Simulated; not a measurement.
# Hg2Cr2N12, r2SCAN: a self-consistent calculation at fixed positions

Program: an electronic-structure code (development build), plane waves with its own PAW datasets. The cell is a slab in vacuum. It was generated, and needn't be a real material.

## Input

Lengths are in Å, energies in eV and positions fractional. Keys for the starting density, mixing and convergence are left out.

```yaml
crystal:
  lattice:
    - [4.855054, 0.0, 0.0]
    - [0.269475, 5.335554, 0.0]
    - [0.0, 0.0, 15.360074]
  atoms:
    - { symbol: Hg, position: [0.249239, 0.287206, 0.108212] }
    - { symbol: Hg, position: [0.729135, 0.828056, 0.336935] }
    - { symbol: Cr, position: [0.748311, 0.77413, 0.116845] }
    - { symbol: Cr, position: [0.261237, 0.331157, 0.341292] }
    - { symbol: "N", position: [0.870726, 0.497984, 0.156291] }
    - { symbol: "N", position: [0.353761, 0.060891, 0.378244] }
    - { symbol: "N", position: [0.931304, 0.750195, 0.015397] }
    - { symbol: "N", position: [0.383202, 0.311731, 0.244602] }
    - { symbol: "N", position: [0.45989, 0.606918, 0.084173] }
    - { symbol: "N", position: [0.934395, 0.173995, 0.30932] }
    - { symbol: "N", position: [0.601152, 0.075594, 0.081696] }
    - { symbol: "N", position: [0.089127, 0.630376, 0.321432] }
    - { symbol: "N", position: [0.579631, 0.824032, 0.221569] }
    - { symbol: "N", position: [0.094967, 0.390553, 0.447704] }
    - { symbol: "N", position: [0.020344, 0.95026, 0.147878] }
    - { symbol: "N", position: [0.538154, 0.499224, 0.379132] }
kpoints:
  mp_grid: { grid: [4, 4, 1], shift: [0.0, 0.0, 0.0] }
magnetization:
  spin_polarized: false
scf:
  occupations: { method: fermi_dirac }
  lower_state_search: "off"
hamiltonian:
  pseudopotentials: { kind: paw }
  xc: r2scan
basis:
  ecutwfc: 500
```

## Result

- Free energy: -38995.2244 eV per cell, -2437.2015 eV per atom (its zero depends on the PAW datasets)
- Energy extrapolated to zero smearing: -38995.0079 eV per cell
- Valence electrons: 128
- k-points at the start of the run: 10
- Spin: not polarised

Electrons near each atom are the smooth valence density's integral over a sphere (radii in Å: Hg 1.40, Cr 1.40, N 1.02). The spheres may overlap, only waves up to 11 Å⁻¹ are summed, and the values aren't ionic charges.

| Atom | Electrons |
|---|---|
| Hg 1 | 18.82 |
| Hg 2 | 19.05 |
| Cr 3 | 16.70 |
| Cr 4 | 17.18 |
| N 5 | 4.69 |
| N 6 | 4.85 |
| N 7 | 4.39 |
| N 8 | 4.86 |
| N 9 | 4.62 |
| N 10 | 4.45 |
| N 11 | 4.61 |
| N 12 | 4.64 |
| N 13 | 4.71 |
| N 14 | 4.32 |
| N 15 | 4.59 |
| N 16 | 4.61 |

Long-wave Fourier components of the smooth valence density, as its integral over the cell times exp(-iG·r), in electrons:

| h k l | d, Å | Re | Im |
|---|---|---|---|
| 0 0 1 | 15.360 | 12.2 | -90.2 |
| 0 0 2 | 7.680 | -13.7 | -3.45 |
| 0 1 0 | 5.336 | -4.15 | 0.96 |
| 0 0 3 | 5.120 | 18.3 | -38.5 |
| 0 1 1 | 5.040 | 2.51 | 5.56 |
| 0 1 -1 | 5.040 | 1.87 | 2.88 |
| 1 0 0 | 4.849 | -2.23 | -0.52 |
| 1 0 1 | 4.624 | 1.55 | 6.61 |
| 1 0 -1 | 4.624 | -0.08 | -0.58 |
| 0 1 2 | 4.382 | -3.54 | -1.82 |
| 0 1 -2 | 4.382 | -3.06 | -0.72 |
| 1 0 2 | 4.100 | 3.92 | -4.90 |
| 1 0 -2 | 4.100 | 1.65 | -2.76 |
| 0 0 4 | 3.840 | -45.8 | -31.4 |

This state isn't known to be the ground state.
